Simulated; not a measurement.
# NTh, PBE with spin-orbit coupling: a self-consistent calculation at fixed positions

Program: an electronic-structure code (development build), plane waves with its own PAW datasets. The cell matches entry 1537719 of the Crystallography Open Database, at 0.980 times its volume per atom.

## Input

Lengths are in Å, energies in eV and positions fractional. Keys for the starting density, mixing and convergence are left out.

```yaml
crystal:
  lattice:
    - [0.0, 2.554924, 2.554924]
    - [2.554924, 0.0, 2.554924]
    - [2.554924, 2.554924, 0.0]
  atoms:
    - { symbol: "N", position: [0.0, 0.0, 0.0] }
    - { symbol: Th, position: [0.5, 0.5, 0.5] }
kpoints:
  mp_grid: { grid: [6, 6, 6], shift: [0.0, 0.0, 0.0] }
magnetization:
  noncollinear: true
  spin_orbit: true
scf:
  occupations: { method: fermi_dirac }
hamiltonian:
  pseudopotentials: { kind: paw_fr }
  xc: pbe
basis:
  ecutwfc: 420
```

## Result

- Free energy: -13694.0622 eV per cell, -6847.0311 eV per atom (its zero depends on the PAW datasets)
- Energy extrapolated to zero smearing: -13694.0549 eV per cell
- Valence electrons: 17
- k-points at the start of the run: 16
- Spin: spinor wavefunctions, with every site's spin moment under 0.01 μB

Electrons near each atom are the smooth valence density's integral over a sphere (radii in Å: N 1.02, Th 1.40). The spheres may overlap, only waves up to 11 Å⁻¹ are summed, and the values aren't ionic charges.

| Atom | Electrons |
|---|---|
| N 1 | 4.88 |
| Th 2 | 8.69 |

Long-wave Fourier components of the smooth valence density, as its integral over the cell times exp(-iG·r), in electrons:

| h k l | d, Å | Re | Im |
|---|---|---|---|
| 0 0 1 | 2.950 | -0.31 | 0.00 |
| 0 1 0 | 2.950 | -0.31 | 0.00 |
| 1 0 0 | 2.950 | -0.31 | 0.00 |
| 1 1 1 | 2.950 | -0.31 | 0.00 |
| 0 1 1 | 2.555 | 5.63 | 0.00 |
| 1 0 1 | 2.555 | 5.63 | 0.00 |
| 1 1 0 | 2.555 | 5.63 | 0.00 |
| 0 1 -1 | 1.807 | 2.18 | 0.00 |
| 1 0 -1 | 1.807 | 2.18 | 0.00 |
| 1 1 2 | 1.807 | 2.18 | 0.00 |
| 1 -1 0 | 1.807 | 2.18 | 0.00 |
| 1 2 1 | 1.807 | 2.18 | 0.00 |
| 2 1 1 | 1.807 | 2.18 | 0.00 |
| 1 1 -1 | 1.541 | 1.15 | 0.00 |

This state isn't known to be the ground state.
